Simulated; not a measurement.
# Sr4Cd8Sb8As, r2SCAN: a self-consistent calculation at fixed positions

Program: an electronic-structure code (development build), plane waves with its own PAW datasets. The cell is a crystal's, with a point defect. It was generated, and needn't be a real material.

## Input

Lengths are in Å, energies in eV and positions fractional. Keys for the starting density, mixing and convergence are left out.

```yaml
crystal:
  lattice:
    - [7.014974, 4.045453, 0.289069]
    - [-4.882824, 8.44801, -0.185475]
    - [2.603885, 4.139935, 8.374028]
  atoms:
    - { symbol: Sr, position: [0.001866, 0.996835, 0.004489] }
    - { symbol: Sr, position: [0.004375, 0.501238, 0.994407] }
    - { symbol: Sr, position: [0.505862, 0.747857, 0.999677] }
    - { symbol: Sr, position: [0.503853, 0.25444, 0.996524] }
    - { symbol: Cd, position: [0.348515, 0.839421, 0.629624] }
    - { symbol: Cd, position: [0.351882, 0.34421, 0.626642] }
    - { symbol: Cd, position: [0.858514, 0.092439, 0.6287] }
    - { symbol: Cd, position: [0.853051, 0.595288, 0.627873] }
    - { symbol: Cd, position: [0.14815, 0.40595, 0.376729] }
    - { symbol: Cd, position: [0.147852, 0.903768, 0.375737] }
    - { symbol: Cd, position: [0.649171, 0.654556, 0.36841] }
    - { symbol: Cd, position: [0.650303, 0.158715, 0.368075] }
    - { symbol: Sb, position: [0.039657, 0.185059, 0.252106] }
    - { symbol: Sb, position: [0.04094, 0.689696, 0.247607] }
    - { symbol: Sb, position: [0.543479, 0.938876, 0.246392] }
    - { symbol: Sb, position: [0.54566, 0.437329, 0.243517] }
    - { symbol: Sb, position: [0.458848, 0.563686, 0.751592] }
    - { symbol: Sb, position: [0.461549, 0.06569, 0.744984] }
    - { symbol: Sb, position: [0.958645, 0.309822, 0.747968] }
    - { symbol: Sb, position: [0.956612, 0.815593, 0.748057] }
    - { symbol: As, position: [0.713268, 0.35228, 0.564819] }
kpoints:
  mp_grid: { grid: [3, 2, 2], shift: [0.5, 0.5, 0.0] }
magnetization:
  spin_polarized: false
scf:
  occupations: { method: fermi_dirac }
  lower_state_search: "off"
hamiltonian:
  pseudopotentials: { kind: paw }
  xc: r2scan
basis:
  ecutwfc: 500
```

## Result

- Free energy: -137233.0678 eV per cell, -6534.9080 eV per atom (its zero depends on the PAW datasets)
- Energy extrapolated to zero smearing: -137232.9597 eV per cell
- Valence electrons: 335
- k-points at the start of the run: 6
- Spin: not polarised

Electrons near each atom are the smooth valence density's integral over a sphere (radii in Å: Sr 1.40, Cd 1.40, Sb 1.40, As 1.40). The spheres may overlap, only waves up to 11 Å⁻¹ are summed, and the values aren't ionic charges.

| Atom | Electrons |
|---|---|
| Sr 1 | 7.97 |
| Sr 2 | 7.97 |
| Sr 3 | 7.98 |
| Sr 4 | 7.98 |
| Cd 5 | 18.65 |
| Cd 6 | 18.72 |
| Cd 7 | 18.69 |
| Cd 8 | 18.66 |
| Cd 9 | 18.64 |
| Cd 10 | 18.64 |
| Cd 11 | 18.65 |
| Cd 12 | 18.66 |
| Sb 13 | 13.18 |
| Sb 14 | 13.18 |
| Sb 15 | 13.18 |
| Sb 16 | 13.19 |
| Sb 17 | 13.17 |
| Sb 18 | 13.15 |
| Sb 19 | 13.19 |
| Sb 20 | 13.19 |
| As 21 | 13.94 |

Long-wave Fourier components of the smooth valence density, as its integral over the cell times exp(-iG·r), in electrons:

| h k l | d, Å | Re | Im |
|---|---|---|---|
| 0 1 0 | 9.450 | -8.96 | -11.0 |
| 0 0 1 | 8.256 | -82.2 | 5.93 |
| 1 0 1 | 7.467 | -2.99 | -11.0 |
| 0 1 1 | 7.167 | 11.5 | 7.16 |
| 1 0 0 | 7.070 | -1.75 | 14.2 |
| 1 1 1 | 6.152 | -9.38 | 9.81 |
| 1 -1 0 | 6.029 | -6.92 | -10.6 |
| 1 -1 1 | 5.604 | 10.6 | 6.41 |
| 0 1 -1 | 5.567 | 2.78 | 13.5 |
| 1 1 0 | 5.353 | 14.5 | -4.47 |
| 0 2 0 | 4.725 | -5.29 | 11.9 |
| 1 0 2 | 4.703 | 8.17 | 7.41 |
| 0 2 1 | 4.630 | -0.78 | -13.0 |
| 1 1 2 | 4.598 | 3.55 | -11.7 |

This state isn't known to be the ground state.
